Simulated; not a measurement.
# Re2Cl6, PBE: a self-consistent calculation at fixed positions

Program: an electronic-structure code (development build), plane waves with its own PAW datasets. The cell is a known structure type with other elements put in, at an estimated volume. It was generated, and needn't be a real material.

## Input

Lengths are in Å, energies in eV and positions fractional. Keys for the starting density, mixing and convergence are left out.

```yaml
crystal:
  lattice:
    - [5.649498, 0.0, 0.0]
    - [0.0, 5.649498, 0.0]
    - [0.0, 0.0, 5.649498]
  atoms:
    - { symbol: Re, position: [0.0, 0.0, 0.0] }
    - { symbol: Re, position: [0.5, 0.5, 0.5] }
    - { symbol: Cl, position: [0.25, 0.0, 0.5] }
    - { symbol: Cl, position: [0.5, 0.75, 0.0] }
    - { symbol: Cl, position: [0.75, 0.0, 0.5] }
    - { symbol: Cl, position: [0.5, 0.25, 0.0] }
    - { symbol: Cl, position: [0.0, 0.5, 0.75] }
    - { symbol: Cl, position: [0.0, 0.5, 0.25] }
kpoints:
  mp_grid: { grid: [3, 3, 3], shift: [0.0, 0.0, 0.0] }
magnetization:
  spin_polarized: false
scf:
  occupations: { method: fermi_dirac, width: 0.0725 }
  lower_state_search: "off"
hamiltonian:
  pseudopotentials: { kind: paw }
  xc: pbe
basis:
  ecutwfc: 420
```

## Result

- Free energy: -28201.1086 eV per cell, -3525.1386 eV per atom (its zero depends on the PAW datasets)
- Energy extrapolated to zero smearing: -28200.9154 eV per cell
- Valence electrons: 72
- k-points at the start of the run: 4
- Spin: not polarised

Electrons near each atom are the smooth valence density's integral over a sphere (radii in Å: Re 1.40, Cl 1.28). The spheres may overlap, only waves up to 11 Å⁻¹ are summed, and the values aren't ionic charges.

| Atom | Electrons |
|---|---|
| Re 1 | 12.74 |
| Re 2 | 12.74 |
| Cl 3 | 6.03 |
| Cl 4 | 6.03 |
| Cl 5 | 6.03 |
| Cl 6 | 6.03 |
| Cl 7 | 6.03 |
| Cl 8 | 6.03 |

Long-wave Fourier components of the smooth valence density, as its integral over the cell times exp(-iG·r), in electrons:

| h k l | d, Å | Re | Im |
|---|---|---|---|
| 0 1 1 | 3.995 | 11.1 | 0.00 |
| 0 1 -1 | 3.995 | 11.1 | 0.00 |
| 1 0 1 | 3.995 | 11.1 | 0.00 |
| 1 0 -1 | 3.995 | 11.1 | 0.00 |
| 1 1 0 | 3.995 | 11.1 | 0.00 |
| 1 -1 0 | 3.995 | 11.1 | 0.00 |
| 0 0 2 | 2.825 | 21.4 | 0.00 |
| 0 2 0 | 2.825 | 21.4 | 0.00 |
| 2 0 0 | 2.825 | 21.4 | 0.00 |
| 0 1 2 | 2.526 | 10.3 | 0.00 |
| 0 1 -2 | 2.526 | 10.3 | 0.00 |
| 0 2 1 | 2.526 | -10.3 | 0.00 |
| 0 2 -1 | 2.526 | -10.3 | 0.00 |
| 1 0 2 | 2.526 | -10.3 | 0.00 |

This state isn't known to be the ground state.
